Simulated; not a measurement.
# Bi5SnCl2O8, PBEsol: a self-consistent calculation at fixed positions

Program: an electronic-structure code (development build), plane waves with its own PAW datasets. The cell is a crystal's, with a point defect. It was generated, and needn't be a real material.

## Input

Lengths are in Å, energies in eV and positions fractional. Keys for the starting density, mixing and convergence are left out.

```yaml
crystal:
  lattice:
    - [0.043946, 5.546646, -0.0472]
    - [5.698353, 0.044318, -0.147795]
    - [-2.339357, 2.83067, -8.692164]
  atoms:
    - { symbol: Bi, position: [0.718943, 0.227964, 0.009264] }
    - { symbol: Bi, position: [0.29698, 0.764826, 0.015442] }
    - { symbol: Bi, position: [0.386118, 0.051288, 0.720056] }
    - { symbol: Bi, position: [0.053366, 0.468045, 0.312006] }
    - { symbol: Bi, position: [0.655441, 0.9277, 0.30041] }
    - { symbol: Sn, position: [0.919406, 0.540691, 0.693173] }
    - { symbol: Cl, position: [0.486362, 0.487169, 0.496441] }
    - { symbol: Cl, position: [0.007472, 0.984104, 0.491106] }
    - { symbol: O, position: [0.148865, 0.37757, 0.801] }
    - { symbol: O, position: [0.928832, 0.117268, 0.200659] }
    - { symbol: O, position: [0.865799, 0.609666, 0.185137] }
    - { symbol: O, position: [0.072641, 0.871582, 0.815961] }
    - { symbol: O, position: [0.611654, 0.504913, 0.888023] }
    - { symbol: O, position: [0.463886, 0.004762, 0.116232] }
    - { symbol: O, position: [0.369928, 0.485761, 0.1229] }
    - { symbol: O, position: [0.467547, 0.023635, 0.883768] }
kpoints:
  mp_grid: { grid: [4, 3, 2], shift: [0.0, 0.0, 0.0] }
magnetization:
  spin_polarized: false
scf:
  occupations: { method: fermi_dirac, width: 0.1265 }
  lower_state_search: "off"
hamiltonian:
  pseudopotentials: { kind: paw }
  xc: pbesol
basis:
  ecutwfc: 420
```

## Result

- Free energy: -73762.8218 eV per cell, -4610.1764 eV per atom (its zero depends on the PAW datasets)
- Energy extrapolated to zero smearing: -73762.7159 eV per cell
- Valence electrons: 151
- k-points at the start of the run: 14
- Spin: not polarised

Electrons near each atom are the smooth valence density's integral over a sphere (radii in Å: Bi 1.40, Sn 1.40, Cl 1.28, O 0.95). The spheres may overlap, only waves up to 11 Å⁻¹ are summed, and the values aren't ionic charges.

| Atom | Electrons |
|---|---|
| Bi 1 | 12.75 |
| Bi 2 | 13.14 |
| Bi 3 | 13.46 |
| Bi 4 | 12.83 |
| Bi 5 | 12.97 |
| Sn 6 | 12.14 |
| Cl 7 | 6.17 |
| Cl 8 | 6.16 |
| O 9 | 5.59 |
| O 10 | 5.68 |
| O 11 | 5.71 |
| O 12 | 5.58 |
| O 13 | 5.65 |
| O 14 | 5.81 |
| O 15 | 5.70 |
| O 16 | 5.93 |

Long-wave Fourier components of the smooth valence density, as its integral over the cell times exp(-iG·r), in electrons:

| h k l | d, Å | Re | Im |
|---|---|---|---|
| 0 0 1 | 8.726 | 23.3 | -2.93 |
| 0 1 0 | 5.536 | 1.53 | 0.76 |
| 1 0 1 | 5.311 | -2.44 | -6.62 |
| 0 1 -1 | 5.277 | 1.57 | -2.21 |
| 1 0 0 | 5.260 | -1.95 | -0.15 |
| 0 0 2 | 4.363 | -16.0 | 0.61 |
| 0 1 1 | 4.240 | 8.11 | -0.70 |
| 1 0 2 | 4.048 | -21.5 | -0.26 |
| 1 1 0 | 3.997 | -12.8 | 0.24 |
| 1 0 -1 | 3.981 | -28.7 | 0.21 |
| 1 -1 1 | 3.940 | 11.1 | -2.93 |
| 0 1 -2 | 3.908 | 0.89 | -2.34 |
| 1 1 1 | 3.733 | 28.7 | -5.01 |
| 1 -1 0 | 3.652 | -28.6 | -2.75 |

This state isn't known to be the ground state.
